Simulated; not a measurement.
# TeSr, RPBE: a self-consistent calculation at fixed positions

Program: an electronic-structure code (development build), plane waves with its own PAW datasets. The cell is a crystal's, with a point defect. It was generated, and needn't be a real material.

## Input

Lengths are in Å, energies in eV and positions fractional. Keys for the starting density, mixing and convergence are left out.

```yaml
crystal:
  lattice:
    - [-0.117304, 3.167265, 3.276935]
    - [2.982174, 0.014199, 3.145432]
    - [3.047374, 3.100963, -0.051001]
  atoms:
    - { symbol: Te, position: [0.05628, 0.126936, 0.805511] }
    - { symbol: Sr, position: [0.509879, 0.537199, 0.438672] }
kpoints:
  mp_grid: { grid: [5, 5, 5], shift: [0.5, 0.5, 0.0] }
magnetization:
  spin_polarized: false
scf:
  occupations: { method: fermi_dirac, width: 0.0257 }
  lower_state_search: "off"
hamiltonian:
  pseudopotentials: { kind: paw }
  xc: rpbe
basis:
  ecutwfc: 420
```

## Result

- Free energy: -10542.1749 eV per cell, -5271.0875 eV per atom (its zero depends on the PAW datasets)
- Energy extrapolated to zero smearing: -10542.1749 eV per cell
- Valence electrons: 26
- k-points at the start of the run: 63
- Spin: not polarised

Electrons near each atom are the smooth valence density's integral over a sphere (radii in Å: Te 1.40, Sr 1.40). The spheres may overlap, only waves up to 11 Å⁻¹ are summed, and the values aren't ionic charges.

| Atom | Electrons |
|---|---|
| Te 1 | 14.40 |
| Sr 2 | 8.20 |

Long-wave Fourier components of the smooth valence density, as its integral over the cell times exp(-iG·r), in electrons:

| h k l | d, Å | Re | Im |
|---|---|---|---|
| 1 0 0 | 3.750 | 4.76 | -3.55 |
| 0 0 1 | 3.647 | -1.52 | 8.26 |
| 1 1 1 | 3.568 | 5.30 | 0.27 |
| 0 1 0 | 3.550 | 2.16 | -6.48 |
| 1 1 0 | 3.232 | 8.91 | -10.7 |
| 1 0 1 | 3.126 | 10.9 | 9.06 |
| 0 1 1 | 3.069 | 13.5 | 4.72 |
| 1 0 -1 | 2.292 | 2.77 | -8.41 |
| 2 1 1 | 2.275 | 9.77 | -1.86 |
| 0 1 -1 | 2.220 | -0.56 | -7.84 |
| 1 -1 0 | 2.208 | 8.93 | 3.38 |
| 1 1 2 | 2.173 | 4.30 | 7.65 |
| 1 2 1 | 2.164 | 7.66 | -4.76 |
| 2 1 0 | 1.983 | -1.78 | -4.98 |

This state isn't known to be the ground state.
